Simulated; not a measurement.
# MnNLi, PBE: a self-consistent calculation at fixed positions

Program: an electronic-structure code (development build), plane waves with its own PAW datasets. The cell is a known structure type with other elements put in, at an estimated volume. It was generated, and needn't be a real material.

## Input

Lengths are in Å, energies in eV and positions fractional. Keys for the starting density, mixing and convergence are left out.

```yaml
crystal:
  lattice:
    - [1.90530808, 3.30008686, 0.0]
    - [-1.90530808, 3.30008686, 0.0]
    - [0.0, 0.0, 3.58956367]
  atoms:
    - { symbol: Mn, position: [0.6667, 0.6666, 0.0], spin: 4.5, spin_axis: [1.0, 0.0, 0.0] }
    - { symbol: "N", position: [0.6667, 0.6666, 0.5] }
    - { symbol: Li, position: [0.0, 0.0, 0.5] }
kpoints:
  mp_grid: { grid: [5, 5, 5], shift: [0.0, 0.0, 0.5] }
magnetization:
  noncollinear: true
  spin_orbit: false
  spin_spiral: { q: [0.052, -0.216, 0.229] }
scf:
  occupations: { method: fermi_dirac, width: 0.0266 }
hamiltonian:
  pseudopotentials: { kind: paw }
  xc: pbe
basis:
  ecutwfc: 420
```

## Result

- Free energy: -4487.7067 eV per cell, -1495.9022 eV per atom (its zero depends on the PAW datasets)
- Energy extrapolated to zero smearing: -4487.7046 eV per cell
- Valence electrons: 23
- k-points at the start of the run: 63
- Spin: spinor wavefunctions

Electrons near each atom are the smooth valence density's integral over a sphere (radii in Å: Mn 1.40, N 1.02, Li 1.40). The spheres may overlap, only waves up to 11 Å⁻¹ are summed, and the values aren't ionic charges. The spin moments are the program's own, under a smooth weight round each atom that overlaps its neighbours', so an atom can show some of a neighbour's spin and they needn't add up to the total. Each is in the spiral's frame at its atom.

| Atom | Electrons | Spin moment (x, y, z), μB |
|---|---|---|
| Mn 1 | 14.99 | 2.89, 0.00, 0.00 |
| N 2 | 4.95 | 0.17, 0.00, 0.00 |
| Li 3 | 2.92 | -0.01, 0.00, 0.00 |

Long-wave Fourier components of the smooth valence density, as its integral over the cell times exp(-iG·r), in electrons:

| h k l | d, Å | Re | Im |
|---|---|---|---|
| 0 0 1 | 3.590 | 5.34 | 0.00 |
| 0 1 0 | 3.300 | -5.33 | 12.6 |
| 1 0 0 | 3.300 | -5.32 | 12.6 |
| 1 1 0 | 3.300 | -5.32 | -12.6 |
| 0 1 1 | 2.429 | -4.72 | 5.33 |
| 0 1 -1 | 2.429 | -4.72 | 5.34 |
| 1 0 1 | 2.429 | -4.72 | 5.33 |
| 1 0 -1 | 2.429 | -4.72 | 5.33 |
| 1 1 1 | 2.429 | -4.72 | -5.32 |
| 1 1 -1 | 2.429 | -4.72 | -5.32 |
| 1 -1 0 | 1.905 | 10.5 | -0.01 |
| 1 2 0 | 1.905 | 10.5 | 0.01 |
| 2 1 0 | 1.905 | 10.5 | 0.00 |
| 0 0 2 | 1.795 | 9.52 | 0.00 |

This state isn't known to be the ground state.
